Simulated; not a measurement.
# ErO2, r2SCAN: a self-consistent calculation at fixed positions

Program: an electronic-structure code (development build), plane waves with its own PAW datasets. The cell is a known structure type with other elements put in, then strained and with its atoms displaced. It was generated, and needn't be a real material.

## Input

Lengths are in Å, energies in eV and positions fractional. Keys for the starting density, mixing and convergence are left out.

```yaml
crystal:
  lattice:
    - [0.003932, 2.704935, 2.687823]
    - [2.725581, -0.009357, 2.701112]
    - [2.710012, 2.702655, 0.006212]
  atoms:
    - { symbol: Er, position: [0.968279, 0.959175, 0.035365] }
    - { symbol: O, position: [0.258337, 0.233965, 0.270775] }
    - { symbol: O, position: [0.728195, 0.723064, 0.795297] }
kpoints:
  mp_grid: { grid: [6, 6, 6], shift: [0.0, 0.5, 0.0] }
magnetization:
  spin_polarized: false
scf:
  occupations: { method: cold, width: 0.1031 }
  lower_state_search: standard
hamiltonian:
  pseudopotentials: { kind: paw }
  xc: r2scan
basis:
  ecutwfc: 500
```

## Result

- Free energy: -13236.7461 eV per cell, -4412.2487 eV per atom (its zero depends on the PAW datasets)
- Energy extrapolated to zero smearing: -13236.7423 eV per cell
- Valence electrons: 34
- k-points at the start of the run: 108
- Spin: not polarised

Electrons near each atom are the smooth valence density's integral over a sphere (radii in Å: Er 1.40, O 0.95). The spheres may overlap, only waves up to 11 Å⁻¹ are summed, and the values aren't ionic charges.

| Atom | Electrons |
|---|---|
| Er 1 | 19.96 |
| O 2 | 5.62 |
| O 3 | 5.61 |

Long-wave Fourier components of the smooth valence density, as its integral over the cell times exp(-iG·r), in electrons:

| h k l | d, Å | Re | Im |
|---|---|---|---|
| 0 1 0 | 3.138 | 14.0 | 3.72 |
| 1 1 1 | 3.124 | 14.9 | 3.40 |
| 1 0 0 | 3.118 | 13.6 | 2.88 |
| 0 0 1 | 3.114 | 15.1 | -3.40 |
| 0 1 1 | 2.716 | 5.07 | 1.08 |
| 1 0 1 | 2.708 | 5.15 | 1.08 |
| 1 1 0 | 2.691 | 3.84 | 4.44 |
| 1 -1 0 | 1.922 | 15.3 | -1.08 |
| 1 2 1 | 1.919 | 14.1 | 5.13 |
| 1 1 2 | 1.914 | 15.0 | -1.21 |
| 0 1 -1 | 1.912 | 13.8 | 6.29 |
| 2 1 1 | 1.907 | 14.2 | 4.07 |
| 1 0 -1 | 1.905 | 14.0 | 5.26 |
| 0 2 1 | 1.641 | 7.35 | 2.21 |

This state isn't known to be the ground state.
